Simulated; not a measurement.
# Cu5Ga5, HSE06: a self-consistent calculation at fixed positions

Program: an electronic-structure code (development build), plane waves with its own PAW datasets. The cell is a known structure type with other elements put in, then strained and with its atoms displaced. It was generated, and needn't be a real material.

## Input

Lengths are in Å, energies in eV and positions fractional. Keys for the starting density, mixing and convergence are left out.

```yaml
crystal:
  lattice:
    - [-0.072047, 4.345183, -0.085207]
    - [4.992359, -2.331122, 3.65568]
    - [4.742676, 2.157561, -3.402248]
  atoms:
    - { symbol: Cu, position: [0.019772, 0.99893, 0.990632] }
    - { symbol: Cu, position: [0.004734, 0.283989, 0.250692] }
    - { symbol: Cu, position: [0.987818, 0.728849, 0.763215] }
    - { symbol: Cu, position: [0.31211, 0.436636, 0.819651] }
    - { symbol: Cu, position: [0.666401, 0.536458, 0.246512] }
    - { symbol: Ga, position: [0.010774, 0.480404, 0.49749] }
    - { symbol: Ga, position: [0.691942, 0.826307, 0.469176] }
    - { symbol: Ga, position: [0.280061, 0.163343, 0.539632] }
    - { symbol: Ga, position: [0.396832, 0.768518, 0.987049] }
    - { symbol: Ga, position: [0.604131, 0.227565, 0.999262] }
kpoints:
  mp_grid: { grid: [3, 2, 2], shift: [0, 0, 0] }
magnetization:
  spin_polarized: false
scf:
  occupations: { method: fermi_dirac }
hamiltonian:
  pseudopotentials: { kind: paw }
  xc: hse06
basis:
  ecutwfc: 420
```

## Result

The hybrid ran on the mesh above. Its free energy and density were then corrected to a 5×3×3 mesh, by adding the change that a PBE run showed between the two meshes.

- Free energy: -52038.6964 eV per cell, -5203.8696 eV per atom (its zero depends on the PAW datasets)
- Valence electrons: 160
- k-points at the start of the run: 8
- Spin: not polarised

Electrons near each atom are the smooth valence density's integral over a sphere (radii in Å: Cu 1.40, Ga 1.40). The spheres may overlap, only waves up to 11 Å⁻¹ are summed, and the values aren't ionic charges.

| Atom | Electrons |
|---|---|
| Cu 1 | 18.82 |
| Cu 2 | 18.93 |
| Cu 3 | 18.73 |
| Cu 4 | 18.79 |
| Cu 5 | 18.78 |
| Ga 6 | 12.26 |
| Ga 7 | 11.96 |
| Ga 8 | 12.04 |
| Ga 9 | 12.03 |
| Ga 10 | 12.03 |

Long-wave Fourier components of the smooth valence density, as its integral over the cell times exp(-iG·r), in electrons:

| h k l | d, Å | Re | Im |
|---|---|---|---|
| 0 1 0 | 5.800 | -18.9 | -3.47 |
| 0 0 1 | 5.530 | 15.6 | 0.75 |
| 0 1 1 | 4.861 | -7.19 | 5.21 |
| 1 -1 0 | 4.013 | 24.7 | 0.24 |
| 1 0 1 | 3.916 | 24.0 | -4.05 |
| 1 -1 1 | 3.749 | 15.1 | 0.86 |
| 1 0 0 | 3.621 | 21.9 | -3.28 |
| 0 1 -1 | 3.481 | 30.4 | -5.19 |
| 1 -2 0 | 3.052 | -1.82 | -5.08 |
| 0 2 1 | 2.996 | -1.71 | -2.68 |
| 1 -1 -1 | 2.905 | -8.42 | -3.51 |
| 1 1 1 | 2.902 | -4.59 | 5.17 |
| 0 2 0 | 2.900 | -7.37 | 7.50 |
| 1 0 2 | 2.892 | -8.88 | -7.86 |

This state isn't known to be the ground state.
